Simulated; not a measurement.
# F12K2Rb4Bi, r2SCAN: a self-consistent calculation at fixed positions

Program: an electronic-structure code (development build), plane waves with its own PAW datasets. The cell is a crystal's, with a point defect. It was generated, and needn't be a real material.

## Input

Lengths are in Å, energies in eV and positions fractional. Keys for the starting density, mixing and convergence are left out.

```yaml
crystal:
  lattice:
    - [-4.901304, 9.546038, 4.892124]
    - [4.756593, -0.013343, 4.774099]
    - [4.862597, 4.813339, -0.119347]
  atoms:
    - { symbol: F, position: [0.389425, 0.643908, 0.22751] }
    - { symbol: F, position: [0.884629, 0.132016, 0.230044] }
    - { symbol: F, position: [0.119316, 0.886258, 0.226174] }
    - { symbol: F, position: [0.620997, 0.404503, 0.219617] }
    - { symbol: F, position: [0.113456, 0.888311, 0.767389] }
    - { symbol: F, position: [0.610625, 0.373812, 0.766369] }
    - { symbol: F, position: [0.378765, 0.615751, 0.773913] }
    - { symbol: F, position: [0.891802, 0.11868, 0.771109] }
    - { symbol: F, position: [0.11092, 0.349489, 0.770729] }
    - { symbol: F, position: [0.623829, 0.857853, 0.755806] }
    - { symbol: F, position: [0.383385, 0.167691, 0.22445] }
    - { symbol: F, position: [0.881984, 0.655141, 0.242349] }
    - { symbol: K, position: [0.255679, 0.754945, 0.508656] }
    - { symbol: K, position: [0.758596, 0.240227, 0.507444] }
    - { symbol: Rb, position: [0.130152, 0.3634, 0.253153] }
    - { symbol: Rb, position: [0.633596, 0.86915, 0.263385] }
    - { symbol: Rb, position: [0.383251, 0.133788, 0.743227] }
    - { symbol: Rb, position: [0.875824, 0.625992, 0.746976] }
    - { symbol: Bi, position: [0.496134, 0.509274, 0.993291] }
kpoints:
  mp_grid: { grid: [2, 3, 3], shift: [0.5, 0.5, 0.5] }
magnetization:
  spin_polarized: false
scf:
  occupations: { method: fermi_dirac }
  lower_state_search: "off"
hamiltonian:
  pseudopotentials: { kind: paw }
  xc: r2scan
basis:
  ecutwfc: 500
```

## Result

- Free energy: -38332.1457 eV per cell, -2017.4814 eV per atom (its zero depends on the PAW datasets)
- Energy extrapolated to zero smearing: -38331.7334 eV per cell
- Valence electrons: 153
- k-points at the start of the run: 9
- Spin: not polarised

Electrons near each atom are the smooth valence density's integral over a sphere (radii in Å: F 0.96, K 1.40, Rb 1.40, Bi 1.40). The spheres may overlap, only waves up to 11 Å⁻¹ are summed, and the values aren't ionic charges.

| Atom | Electrons |
|---|---|
| F 1 | 6.68 |
| F 2 | 6.53 |
| F 3 | 6.51 |
| F 4 | 6.67 |
| F 5 | 6.51 |
| F 6 | 6.67 |
| F 7 | 6.71 |
| F 8 | 6.51 |
| F 9 | 6.51 |
| F 10 | 6.68 |
| F 11 | 6.69 |
| F 12 | 6.51 |
| K 13 | 7.88 |
| K 14 | 7.89 |
| Rb 15 | 7.41 |
| Rb 16 | 7.42 |
| Rb 17 | 7.42 |
| Rb 18 | 7.41 |
| Bi 19 | 12.54 |

Long-wave Fourier components of the smooth valence density, as its integral over the cell times exp(-iG·r), in electrons:

| h k l | d, Å | Re | Im |
|---|---|---|---|
| 1 0 0 | 11.227 | -13.1 | 0.25 |
| 1 0 1 | 5.846 | -11.7 | -1.64 |
| 0 1 0 | 5.811 | -11.1 | 0.22 |
| 0 1 1 | 5.785 | -11.8 | -0.27 |
| 0 0 1 | 5.687 | 6.02 | 1.35 |
| 2 0 0 | 5.613 | 6.18 | 1.75 |
| 1 -1 0 | 5.524 | 7.28 | 2.11 |
| 1 1 1 | 5.504 | 4.63 | 0.86 |
| 1 1 0 | 4.861 | 26.1 | -1.94 |
| 1 -1 -1 | 4.843 | 26.0 | 1.17 |
| 2 0 1 | 4.796 | 26.4 | 2.40 |
| 1 0 -1 | 4.543 | -10.8 | -1.20 |
| 2 -1 0 | 4.394 | -11.0 | 0.12 |
| 2 1 1 | 4.385 | -6.60 | 0.42 |

This state isn't known to be the ground state.
